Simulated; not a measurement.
# Ag2Pb4, PBE: a self-consistent calculation at fixed positions

Program: an electronic-structure code (development build), plane waves with its own PAW datasets. The cell is a known structure type with other elements put in, at an estimated volume, with no exact symmetry. It was generated, and needn't be a real material.

## Input

Lengths are in Å, energies in eV and positions fractional. Keys for the starting density, mixing and convergence are left out.

```yaml
crystal:
  lattice:
    - [-0.00106913, -0.00079517, 5.88263184]
    - [3.60570085, -3.60575723, 2.94114828]
    - [3.60603415, 3.60502139, -2.94245873]
  atoms:
    - { symbol: Ag, position: [0.250702, 0.986713, 0.992678] }
    - { symbol: Ag, position: [0.767548, 0.006227, 0.010259] }
    - { symbol: Pb, position: [0.656037, 0.506875, 0.806573] }
    - { symbol: Pb, position: [0.150914, 0.192843, 0.511538] }
    - { symbol: Pb, position: [0.347451, 0.498471, 0.185555] }
    - { symbol: Pb, position: [0.861263, 0.797838, 0.513218] }
kpoints:
  mp_grid: { grid: [4, 4, 4], shift: [0.0, 0.5, 0.5] }
magnetization:
  spin_polarized: false
scf:
  occupations: { method: fermi_dirac }
  lower_state_search: "off"
hamiltonian:
  pseudopotentials: { kind: paw }
  xc: pbe
basis:
  ecutwfc: 420
```

## Result

- Free energy: -62806.4666 eV per cell, -10467.7444 eV per atom (its zero depends on the PAW datasets)
- Energy extrapolated to zero smearing: -62806.4163 eV per cell
- Valence electrons: 94
- k-points at the start of the run: 32
- Spin: not polarised

Electrons near each atom are the smooth valence density's integral over a sphere (radii in Å: Ag 1.40, Pb 1.40). The spheres may overlap, only waves up to 11 Å⁻¹ are summed, and the values aren't ionic charges.

| Atom | Electrons |
|---|---|
| Ag 1 | 18.06 |
| Ag 2 | 18.05 |
| Pb 3 | 12.00 |
| Pb 4 | 12.00 |
| Pb 5 | 12.00 |
| Pb 6 | 12.00 |

Long-wave Fourier components of the smooth valence density, as its integral over the cell times exp(-iG·r), in electrons:

| h k l | d, Å | Re | Im |
|---|---|---|---|
| 0 1 0 | 5.099 | 17.8 | 1.29 |
| 0 0 1 | 5.098 | 18.9 | 1.60 |
| 1 0 -1 | 4.559 | -1.18 | -0.90 |
| 1 1 -1 | 4.559 | 1.32 | 1.36 |
| 1 1 0 | 4.558 | 3.49 | -0.33 |
| 1 0 0 | 4.557 | 2.64 | -0.45 |
| 0 1 1 | 3.606 | 15.4 | 0.60 |
| 0 1 -1 | 3.605 | 16.6 | 0.54 |
| 2 1 -1 | 2.941 | 4.56 | 1.57 |
| 1 -1 -1 | 2.828 | -22.2 | 0.12 |
| 1 0 -2 | 2.828 | 20.7 | 0.22 |
| 1 1 -2 | 2.828 | -21.2 | -0.08 |
| 1 2 -1 | 2.828 | 24.7 | 0.74 |
| 1 2 0 | 2.828 | -16.6 | 0.00 |

This state isn't known to be the ground state.
